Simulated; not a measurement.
# ErCo2Si2, PBE +U: a self-consistent calculation at fixed positions

Program: an electronic-structure code (development build), plane waves with its own PAW datasets. The cell matches entry 2207083 of the Crystallography Open Database, at 0.981 times its volume per atom.

## Input

Lengths are in Å, energies in eV and positions fractional. Keys for the starting density, mixing and convergence are left out.

```yaml
crystal:
  lattice:
    - [-1.92481671, 1.92481671, 4.82148203]
    - [1.92481671, -1.92481671, 4.82148203]
    - [1.92481671, 1.92481671, -4.82148203]
  atoms:
    - { symbol: Er, position: [0.0, 0.0, 0.0] }
    - { symbol: Co, position: [0.75, 0.25, 0.5] }
    - { symbol: Co, position: [0.25, 0.75, 0.5] }
    - { symbol: Si, position: [0.3745, 0.3745, 0.0] }
    - { symbol: Si, position: [0.6255, 0.6255, 0.0] }
kpoints:
  mp_grid: { grid: [5, 5, 7], shift: [0.0, 0.0, 0.0] }
magnetization:
  spin_polarized: true
scf:
  occupations: { method: fermi_dirac }
hamiltonian:
  pseudopotentials: { kind: paw }
  xc: pbe
  hubbard: { projectors: atomic, sites: [{ species: Co, l: d, u_eff: 3.61 }] }
basis:
  ecutwfc: 420
```

## Result

- Free energy: -23610.5654 eV per cell, -4722.1131 eV per atom (its zero depends on the PAW datasets)
- Energy extrapolated to zero smearing: -23610.4915 eV per cell
- Valence electrons: 64
- k-points at the start of the run: 88 (the crystal's symmetry wasn't imposed)
- Spin: collinear
- Total spin moment of the cell: about 2.6 μB

Electrons near each atom are the smooth valence density's integral over a sphere (radii in Å: Er 1.40, Co 1.39, Si 1.40). The spheres may overlap, only waves up to 11 Å⁻¹ are summed, and the values aren't ionic charges. The spin moments are the program's own, from other spheres that don't overlap.

| Atom | Electrons | Spin moment, μB |
|---|---|---|
| Er 1 | 20.05 | 2.65 |
| Co 2 | 17.25 | -0.02 |
| Co 3 | 17.25 | -0.02 |
| Si 4 | 3.89 | 0.00 |
| Si 5 | 3.89 | 0.00 |

Long-wave Fourier components of the smooth valence density, as its integral over the cell times exp(-iG·r), in electrons:

| h k l | d, Å | Re | Im |
|---|---|---|---|
| 1 1 -1 | 4.822 | -11.9 | 0.00 |
| 1 0 -1 | 3.575 | 13.7 | 0.00 |
| 0 1 0 | 3.575 | 13.7 | 0.00 |
| 0 1 -1 | 3.575 | 13.7 | 0.00 |
| 1 0 0 | 3.575 | 13.7 | 0.00 |
| 0 0 1 | 2.722 | -8.99 | 0.00 |
| 1 -1 0 | 2.722 | -9.00 | 0.00 |
| 2 1 -2 | 2.467 | 13.2 | 0.00 |
| 1 2 -2 | 2.467 | 13.2 | 0.00 |
| 1 2 -1 | 2.467 | 13.2 | 0.00 |
| 2 1 -1 | 2.467 | 13.2 | 0.00 |
| 2 2 -2 | 2.411 | 33.4 | 0.00 |
| 1 1 -2 | 2.370 | 34.0 | 0.00 |
| 2 0 -1 | 2.370 | 34.0 | 0.00 |

This state isn't known to be the ground state. An open f shell has many self-consistent states, and a run often ends in a higher one.
